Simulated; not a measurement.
# Si4Sn2, r2SCANh: a self-consistent calculation at fixed positions

Program: an electronic-structure code (development build), plane waves with its own PAW datasets. The cell is a known structure type with other elements put in, then strained and with its atoms displaced. It was generated, and needn't be a real material.

## Input

Lengths are in Å, energies in eV and positions fractional. Keys for the starting density, mixing and convergence are left out.

```yaml
crystal:
  lattice:
    - [-0.02206, 3.800981, 0.009153]
    - [3.900402, -0.02206, -0.023123]
    - [1.979157, 1.873632, -6.898762]
  atoms:
    - { symbol: Si, position: [0.396818, 0.449001, 0.166659] }
    - { symbol: Si, position: [0.158661, 0.665673, 0.68849] }
    - { symbol: Si, position: [0.324756, 0.846597, 0.284888] }
    - { symbol: Si, position: [0.573047, 0.584009, 0.851286] }
    - { symbol: Sn, position: [0.986205, 0.023966, 0.993923] }
    - { symbol: Sn, position: [0.769134, 0.229725, 0.495948] }
kpoints:
  mp_grid: { grid: [3, 3, 2], shift: [0, 0, 0] }
magnetization:
  spin_polarized: false
scf:
  occupations: { method: fermi_dirac }
hamiltonian:
  pseudopotentials: { kind: paw }
  xc: r2scanh
basis:
  ecutwfc: 500
```

## Result

The hybrid ran on the mesh above. Its free energy and density were then corrected to a 5×5×3 mesh, by adding the change that an r2SCAN run showed between the two meshes.

- Free energy: -14627.1460 eV per cell, -2437.8577 eV per atom (its zero depends on the PAW datasets)
- Valence electrons: 44
- k-points at the start of the run: 10
- Spin: not polarised

Electrons near each atom are the smooth valence density's integral over a sphere (radii in Å: Si 1.40, Sn 1.40). The spheres may overlap, only waves up to 11 Å⁻¹ are summed, and the values aren't ionic charges.

| Atom | Electrons |
|---|---|
| Si 1 | 4.15 |
| Si 2 | 3.66 |
| Si 3 | 3.88 |
| Si 4 | 3.96 |
| Sn 5 | 12.39 |
| Sn 6 | 12.22 |

Long-wave Fourier components of the smooth valence density, as its integral over the cell times exp(-iG·r), in electrons:

| h k l | d, Å | Re | Im |
|---|---|---|---|
| 0 0 1 | 6.891 | 1.58 | -0.20 |
| 0 1 1 | 3.764 | 5.25 | 6.23 |
| 0 1 0 | 3.741 | 7.57 | -7.63 |
| 1 0 0 | 3.668 | 7.79 | 6.96 |
| 1 0 1 | 3.660 | 5.02 | -5.87 |
| 0 0 2 | 3.446 | 14.4 | 0.86 |
| 0 1 2 | 2.990 | 9.63 | -9.48 |
| 0 1 -1 | 2.956 | 6.78 | 7.09 |
| 1 0 -1 | 2.935 | 6.77 | -8.05 |
| 1 0 2 | 2.922 | 7.92 | 10.2 |
| 1 -1 0 | 2.738 | 0.06 | 3.81 |
| 1 1 1 | 2.707 | 0.13 | -0.74 |
| 1 -1 -1 | 2.554 | 14.4 | -0.34 |
| 1 -1 1 | 2.534 | 14.5 | 0.56 |

This state isn't known to be the ground state.
